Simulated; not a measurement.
# RuSr2H6, PBE: a self-consistent calculation at fixed positions

Program: an electronic-structure code (development build), plane waves with its own PAW datasets. The cell is strained, with displaced atoms. It was generated, and needn't be a real material.

## Input

Lengths are in Å, energies in eV and positions fractional. Keys for the starting density, mixing and convergence are left out.

```yaml
crystal:
  lattice:
    - [-0.046582, 3.709632, 3.619621]
    - [3.714993, -0.012387, 3.585426]
    - [3.753092, 3.713536, -0.050486]
  atoms:
    - { symbol: Ru, position: [0.974287, 0.026627, 0.984701] }
    - { symbol: Sr, position: [0.251937, 0.224859, 0.240967] }
    - { symbol: Sr, position: [0.774505, 0.727496, 0.75189] }
    - { symbol: H, position: [0.789649, 0.212828, 0.204068] }
    - { symbol: H, position: [0.252819, 0.757523, 0.246003] }
    - { symbol: H, position: [0.230573, 0.761903, 0.759294] }
    - { symbol: H, position: [0.770629, 0.258655, 0.794002] }
    - { symbol: H, position: [0.215051, 0.218544, 0.767266] }
    - { symbol: H, position: [0.793669, 0.777098, 0.219847] }
kpoints:
  mp_grid: { grid: [4, 4, 4], shift: [0.5, 0.5, 0.5] }
magnetization:
  spin_polarized: false
scf:
  occupations: { method: fermi_dirac }
  lower_state_search: "off"
hamiltonian:
  pseudopotentials: { kind: paw }
  xc: pbe
total_charge: 1
basis:
  ecutwfc: 420
```

## Result

- Free energy: -13073.3725 eV per cell, -1452.5969 eV per atom (its zero depends on the PAW datasets)
- Energy extrapolated to zero smearing: -13073.2644 eV per cell
- Valence electrons: 41
- k-points at the start of the run: 32
- Spin: not polarised

Electrons near each atom are the smooth valence density's integral over a sphere (radii in Å: Ru 1.40, Sr 1.40, H 0.66). The spheres may overlap, only waves up to 11 Å⁻¹ are summed, and the values aren't ionic charges.

| Atom | Electrons |
|---|---|
| Ru 1 | 15.88 |
| Sr 2 | 8.03 |
| Sr 3 | 8.04 |
| H 4 | 0.78 |
| H 5 | 0.62 |
| H 6 | 0.65 |
| H 7 | 0.83 |
| H 8 | 0.75 |
| H 9 | 0.75 |

Long-wave Fourier components of the smooth valence density, as its integral over the cell times exp(-iG·r), in electrons:

| h k l | d, Å | Re | Im |
|---|---|---|---|
| 0 0 1 | 4.308 | 13.6 | 1.20 |
| 1 0 0 | 4.301 | 14.0 | 1.82 |
| 0 1 0 | 4.249 | 12.8 | -1.98 |
| 1 1 1 | 4.230 | 11.8 | 0.90 |
| 0 1 1 | 3.757 | 1.61 | -3.37 |
| 1 0 1 | 3.718 | 1.20 | 4.08 |
| 1 1 0 | 3.627 | 1.66 | -0.99 |
| 1 -1 0 | 2.646 | 14.4 | 1.11 |
| 1 0 -1 | 2.640 | 15.1 | 0.12 |
| 1 1 2 | 2.639 | 14.9 | 2.65 |
| 0 1 -1 | 2.602 | 14.4 | -1.34 |
| 2 1 1 | 2.590 | 14.5 | 2.63 |
| 1 2 1 | 2.580 | 14.4 | 0.41 |
| 1 -1 -1 | 2.271 | 6.10 | 1.83 |

This state isn't known to be the ground state.
